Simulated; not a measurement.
# N4Cl2Te3Cd3, r2SCAN: a self-consistent calculation at fixed positions

Program: an electronic-structure code (development build), plane waves with its own PAW datasets. The cell is a stack of two films. It was generated, and needn't be a real material.

## Input

Lengths are in Å, energies in eV and positions fractional. Keys for the starting density, mixing and convergence are left out.

```yaml
crystal:
  lattice:
    - [4.252303, 0.014033, 0.031044]
    - [0.014033, 4.254753, -0.084327]
    - [0.128456, -0.348933, 17.663016]
  atoms:
    - { symbol: "N", position: [0.815818, 0.105485, 0.293708] }
    - { symbol: "N", position: [0.351233, 0.528576, 0.302767] }
    - { symbol: "N", position: [0.384995, 0.07897, 0.084844] }
    - { symbol: "N", position: [0.836678, 0.574199, 0.174293] }
    - { symbol: Cl, position: [0.36072, 0.975184, 0.215561] }
    - { symbol: Cl, position: [0.912523, 0.574406, 0.060301] }
    - { symbol: Te, position: [0.86604, 0.80992, 0.407523] }
    - { symbol: Te, position: [0.420877, 0.344206, 0.624704] }
    - { symbol: Te, position: [0.876568, 0.839964, 0.854261] }
    - { symbol: Cd, position: [0.915318, 0.340911, 0.524475] }
    - { symbol: Cd, position: [0.41174, 0.837177, 0.752723] }
    - { symbol: Cd, position: [0.913411, 0.306961, 0.927252] }
kpoints:
  mp_grid: { grid: [4, 4, 1], shift: [0.5, 0.5, 0.5] }
magnetization:
  spin_polarized: false
scf:
  occupations: { method: methfessel_paxton, width: 0.1857 }
  lower_state_search: "off"
hamiltonian:
  pseudopotentials: { kind: paw }
  xc: r2scan
basis:
  ecutwfc: 500
```

## Result

- Free energy: -49471.7546 eV per cell, -4122.6462 eV per atom (its zero depends on the PAW datasets)
- Energy extrapolated to zero smearing: -49471.7503 eV per cell
- Valence electrons: 142
- k-points at the start of the run: 8
- Spin: not polarised

Electrons near each atom are the smooth valence density's integral over a sphere (radii in Å: N 1.02, Cl 1.28, Te 1.40, Cd 1.40). The spheres may overlap, only waves up to 11 Å⁻¹ are summed, and the values aren't ionic charges.

| Atom | Electrons |
|---|---|
| N 1 | 4.14 |
| N 2 | 4.07 |
| N 3 | 4.10 |
| N 4 | 4.13 |
| Cl 5 | 5.80 |
| Cl 6 | 6.07 |
| Te 7 | 13.86 |
| Te 8 | 14.12 |
| Te 9 | 14.42 |
| Cd 10 | 18.70 |
| Cd 11 | 18.65 |
| Cd 12 | 18.92 |

Long-wave Fourier components of the smooth valence density, as its integral over the cell times exp(-iG·r), in electrons:

| h k l | d, Å | Re | Im |
|---|---|---|---|
| 0 0 1 | 17.651 | -4.73 | 20.6 |
| 0 0 2 | 8.826 | 3.30 | 13.0 |
| 0 0 3 | 5.884 | -12.4 | 9.94 |
| 0 0 4 | 4.413 | -2.92 | -0.62 |
| 0 1 0 | 4.252 | -2.20 | -2.59 |
| 1 0 0 | 4.252 | 19.1 | 19.5 |
| 0 1 -1 | 4.172 | 7.16 | 4.31 |
| 1 0 1 | 4.148 | 11.4 | -6.61 |
| 1 0 -1 | 4.120 | 1.01 | 10.3 |
| 0 1 1 | 4.097 | 7.82 | 7.50 |
| 0 1 -2 | 3.892 | -3.14 | -46.8 |
| 1 0 2 | 3.853 | 14.2 | 52.3 |
| 1 0 -2 | 3.809 | 61.2 | -6.59 |
| 0 1 2 | 3.773 | -40.4 | -17.6 |

This state isn't known to be the ground state.
